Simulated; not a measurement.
# Hf2Ge2Te8, PBE: a self-consistent calculation at fixed positions

Program: an electronic-structure code (development build), plane waves with its own PAW datasets. The cell is strained, with displaced atoms. It was generated, and needn't be a real material.

## Input

Lengths are in Å, energies in eV and positions fractional. Keys for the starting density, mixing and convergence are left out.

```yaml
crystal:
  lattice:
    - [4.025066, -0.014631, -0.056889]
    - [2.041858, -8.09505, -0.098567]
    - [0.156866, -0.096466, -10.9517]
  atoms:
    - { symbol: Hf, position: [0.658156, 0.708514, 0.773488] }
    - { symbol: Hf, position: [0.350894, 0.299964, 0.276557] }
    - { symbol: Ge, position: [0.212575, 0.563283, 0.47159] }
    - { symbol: Ge, position: [0.746436, 0.456783, 0.960838] }
    - { symbol: Te, position: [0.016102, 0.975356, 0.73428] }
    - { symbol: Te, position: [0.97717, 0.02608, 0.245133] }
    - { symbol: Te, position: [0.11171, 0.794688, 0.963755] }
    - { symbol: Te, position: [0.898561, 0.204189, 0.463175] }
    - { symbol: Te, position: [0.290882, 0.447879, 0.697945] }
    - { symbol: Te, position: [0.73277, 0.5508, 0.197325] }
    - { symbol: Te, position: [0.380768, 0.238333, 0.003603] }
    - { symbol: Te, position: [0.63353, 0.758451, 0.499238] }
kpoints:
  mp_grid: { grid: [5, 3, 2], shift: [0.5, 0.5, 0.5] }
magnetization:
  spin_polarized: false
scf:
  occupations: { method: fermi_dirac }
  lower_state_search: "off"
hamiltonian:
  pseudopotentials: { kind: paw }
  xc: pbe
basis:
  ecutwfc: 420
```

## Result

- Free energy: -95877.4461 eV per cell, -7989.7872 eV per atom (its zero depends on the PAW datasets)
- Energy extrapolated to zero smearing: -95877.4304 eV per cell
- Valence electrons: 208
- k-points at the start of the run: 15
- Spin: not polarised

Electrons near each atom are the smooth valence density's integral over a sphere (radii in Å: Hf 1.40, Ge 1.40, Te 1.40). The spheres may overlap, only waves up to 11 Å⁻¹ are summed, and the values aren't ionic charges.

| Atom | Electrons |
|---|---|
| Hf 1 | 23.83 |
| Hf 2 | 23.83 |
| Ge 3 | 12.94 |
| Ge 4 | 12.81 |
| Te 5 | 14.06 |
| Te 6 | 14.07 |
| Te 7 | 14.07 |
| Te 8 | 14.10 |
| Te 9 | 14.15 |
| Te 10 | 14.15 |
| Te 11 | 14.11 |
| Te 12 | 14.20 |

Long-wave Fourier components of the smooth valence density, as the integral over the cell of the density times exp(-iG·r), in electrons:

| h k l | d, Å | Re | Im |
|---|---|---|---|
| 0 0 1 | 10.947 | -1.63 | 0.44 |
| 0 1 0 | 8.087 | -27.3 | 1.71 |
| 0 1 1 | 6.559 | -45.9 | -0.14 |
| 0 1 -1 | 6.451 | 44.1 | -0.52 |
| 0 0 2 | 5.474 | -17.7 | 15.6 |
| 0 1 2 | 4.570 | -5.97 | 2.74 |
| 0 1 -2 | 4.497 | -6.25 | -0.27 |
| 0 2 0 | 4.043 | -18.8 | -1.03 |
| 1 1 0 | 3.911 | 0.49 | 2.40 |
| 1 0 0 | 3.898 | -0.40 | 1.86 |
| 0 2 1 | 3.814 | -3.08 | 13.6 |
| 0 2 -1 | 3.772 | 4.90 | 13.6 |
| 1 1 1 | 3.721 | 11.1 | -5.06 |
| 1 0 1 | 3.700 | -13.7 | 2.82 |

This state isn't known to be the ground state.
